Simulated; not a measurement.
# HfGa2, PBE: a self-consistent calculation at fixed positions

Program: an electronic-structure code (development build), plane waves with its own PAW datasets. The cell is a known structure type with other elements put in, at an estimated volume. It was generated, and needn't be a real material.

## Input

Lengths are in Å, energies in eV and positions fractional. Keys for the starting density, mixing and convergence are left out.

```yaml
crystal:
  lattice:
    - [2.140099, 3.706757, 0.0]
    - [-2.140099, 3.706757, 0.0]
    - [0.0, 0.0, 3.533201]
  atoms:
    - { symbol: Hf, position: [0.0, 0.0, 0.0] }
    - { symbol: Ga, position: [0.3333, 0.3334, 0.5] }
    - { symbol: Ga, position: [0.6666, 0.6667, 0.5] }
kpoints:
  mp_grid: { grid: [5, 5, 5], shift: [0.0, 0.0, 0.0] }
magnetization:
  spin_polarized: false
scf:
  occupations: { method: cold, width: 0.1439 }
  lower_state_search: "off"
hamiltonian:
  pseudopotentials: { kind: paw }
  xc: pbe
basis:
  ecutwfc: 420
```

## Result

- Free energy: -23288.1923 eV per cell, -7762.7308 eV per atom (its zero depends on the PAW datasets)
- Energy extrapolated to zero smearing: -23288.1916 eV per cell
- Valence electrons: 52
- k-points at the start of the run: 27
- Spin: not polarised

Electrons near each atom are the smooth valence density's integral over a sphere (radii in Å: Hf 1.40, Ga 1.40). The spheres may overlap, only waves up to 11 Å⁻¹ are summed, and the values aren't ionic charges.

| Atom | Electrons |
|---|---|
| Hf 1 | 23.81 |
| Ga 2 | 12.29 |
| Ga 3 | 12.29 |

Long-wave Fourier components of the smooth valence density, as its integral over the cell times exp(-iG·r), in electrons:

| h k l | d, Å | Re | Im |
|---|---|---|---|
| 1 0 0 | 3.707 | 9.47 | 0.00 |
| 0 1 0 | 3.707 | 9.47 | 0.00 |
| 1 1 0 | 3.707 | 9.48 | 0.00 |
| 0 0 1 | 3.533 | -0.66 | 0.00 |
| 1 0 1 | 2.558 | 23.6 | 0.00 |
| 1 0 -1 | 2.558 | 23.6 | 0.00 |
| 0 1 1 | 2.558 | 23.6 | 0.00 |
| 0 1 -1 | 2.558 | 23.6 | 0.00 |
| 1 1 1 | 2.558 | 23.6 | 0.00 |
| 1 1 -1 | 2.558 | 23.6 | 0.00 |
| 1 -1 0 | 2.140 | 27.6 | 0.01 |
| 1 2 0 | 2.140 | 27.6 | 0.00 |
| 2 1 0 | 2.140 | 27.6 | 0.00 |
| 2 0 0 | 1.853 | 4.65 | 0.00 |

This state isn't known to be the ground state.
